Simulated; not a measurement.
# BaO3V, a composed functional: a self-consistent calculation at fixed positions

Program: an electronic-structure code (development build), plane waves with its own PAW datasets. The cell is a known structure type with other elements put in, at an estimated volume. It was generated, and needn't be a real material.

## Input

Lengths are in Å, energies in eV and positions fractional. Keys for the starting density, mixing and convergence are left out.

```yaml
crystal:
  lattice:
    - [3.965228, 0.0, 0.0]
    - [0.0, 3.965228, 0.0]
    - [0.0, 0.0, 3.965228]
  atoms:
    - { symbol: Ba, position: [0.0, 0.0, 0.0] }
    - { symbol: O, position: [0.5, 0.5, 0.0] }
    - { symbol: O, position: [0.0, 0.5, 0.5] }
    - { symbol: O, position: [0.5, 0.0, 0.5] }
    - { symbol: V, position: [0.5, 0.5, 0.5], spin: 2.0 }
kpoints:
  mp_grid: { grid: [5, 5, 5], shift: [0, 0, 0] }
magnetization:
  spin_polarized: true
scf:
  occupations: { method: fermi_dirac, width: 0.0659 }
hamiltonian:
  pseudopotentials: { kind: paw }
  xc:
    exchange: pbe
    correlation: pbe
    exx: { coeff: 0.467, omega: 0.171 }
basis:
  ecutwfc: 420
```

## Result

- Free energy: -10576.6188 eV per cell, -2115.3238 eV per atom (its zero depends on the PAW datasets)
- Energy extrapolated to zero smearing: -10576.6188 eV per cell
- Valence electrons: 41
- k-points at the start of the run: 10
- Spin: collinear
- Total spin moment of the cell: about 1.0 μB

Electrons near each atom are the smooth valence density's integral over a sphere (radii in Å: Ba 1.40, O 0.95, V 1.40). The spheres may overlap, only waves up to 11 Å⁻¹ are summed, and the values aren't ionic charges. The spin moments are the program's own, from other spheres that don't overlap.

| Atom | Electrons | Spin moment, μB |
|---|---|---|
| Ba 1 | 7.43 | 0.00 |
| O 2 | 5.78 | -0.01 |
| O 3 | 5.78 | -0.01 |
| O 4 | 5.78 | -0.01 |
| V 5 | 12.74 | 0.85 |

Long-wave Fourier components of the smooth valence density, as its integral over the cell times exp(-iG·r), in electrons:

| h k l | d, Å | Re | Im |
|---|---|---|---|
| 0 0 1 | 3.965 | -9.45 | 0.00 |
| 0 1 0 | 3.965 | -9.45 | 0.00 |
| 1 0 0 | 3.965 | -9.45 | 0.00 |
| 0 1 1 | 2.804 | 6.21 | 0.00 |
| 0 1 -1 | 2.804 | 6.31 | 0.00 |
| 1 0 1 | 2.804 | 6.21 | 0.00 |
| 1 0 -1 | 2.804 | 6.31 | 0.00 |
| 1 1 0 | 2.804 | 6.21 | 0.00 |
| 1 -1 0 | 2.804 | 6.31 | 0.00 |
| 1 1 1 | 2.289 | 6.26 | 0.00 |
| 1 1 -1 | 2.289 | 6.14 | 0.00 |
| 1 -1 1 | 2.289 | 6.14 | 0.00 |
| 1 -1 -1 | 2.289 | 6.14 | 0.00 |
| 0 0 2 | 1.983 | 15.4 | 0.00 |

This state isn't known to be the ground state.
